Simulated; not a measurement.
# Cu3Ni, PBE: a self-consistent calculation at fixed positions

Program: an electronic-structure code (development build), plane waves with its own PAW datasets. The cell is a crystal's, with a point defect. It was generated, and needn't be a real material.

## Input

Lengths are in Å, energies in eV and positions fractional. Keys for the starting density, mixing and convergence are left out.

```yaml
crystal:
  lattice:
    - [-3.662478, -0.007048, -0.007743]
    - [0.007743, 0.033268, 3.658457]
    - [1.842158, 3.652052, 1.866368]
  atoms:
    - { symbol: Cu, position: [0.904126, 0.98799, 0.966329] }
    - { symbol: Cu, position: [0.535839, 0.432628, 0.104545] }
    - { symbol: Cu, position: [0.758865, 0.786611, 0.507736] }
    - { symbol: Ni, position: [0.31312, 0.274273, 0.531756] }
kpoints:
  mp_grid: { grid: [6, 6, 5], shift: [0.0, 0.0, 0.5] }
magnetization:
  spin_polarized: false
scf:
  occupations: { method: fermi_dirac }
  lower_state_search: "off"
hamiltonian:
  pseudopotentials: { kind: paw }
  xc: pbe
basis:
  ecutwfc: 420
```

## Result

- Free energy: -25713.8359 eV per cell, -6428.4590 eV per atom (its zero depends on the PAW datasets)
- Energy extrapolated to zero smearing: -25713.7973 eV per cell
- Valence electrons: 75
- k-points at the start of the run: 92
- Spin: not polarised

Electrons near each atom are the smooth valence density's integral over a sphere (radii in Å: Cu 1.40, Ni 1.38). The spheres may overlap, only waves up to 11 Å⁻¹ are summed, and the values aren't ionic charges.

| Atom | Electrons |
|---|---|
| Cu 1 | 18.89 |
| Cu 2 | 18.87 |
| Cu 3 | 18.85 |
| Ni 4 | 17.88 |

Long-wave Fourier components of the smooth valence density, as its integral over the cell times exp(-iG·r), in electrons:

| h k l | d, Å | Re | Im |
|---|---|---|---|
| 0 0 1 | 3.631 | -2.39 | -2.61 |
| 0 1 1 | 3.291 | 0.51 | 6.58 |
| 1 0 -1 | 3.275 | 2.94 | -1.78 |
| 1 0 0 | 3.265 | -6.95 | 14.0 |
| 0 1 0 | 3.243 | 2.59 | -4.35 |
| 1 -1 -1 | 2.594 | 0.61 | 1.89 |
| 1 1 0 | 2.583 | 0.08 | 21.5 |
| 1 -1 -2 | 2.126 | 43.5 | 13.4 |
| 1 1 1 | 2.115 | 37.2 | -7.39 |
| 1 -1 0 | 2.095 | 41.6 | -1.77 |
| 1 1 -1 | 2.095 | 39.8 | 7.66 |
| 0 1 2 | 2.036 | 1.00 | 16.3 |
| 1 0 -2 | 2.023 | 5.53 | -7.26 |
| 1 0 1 | 2.016 | 5.34 | 14.5 |

This state isn't known to be the ground state.
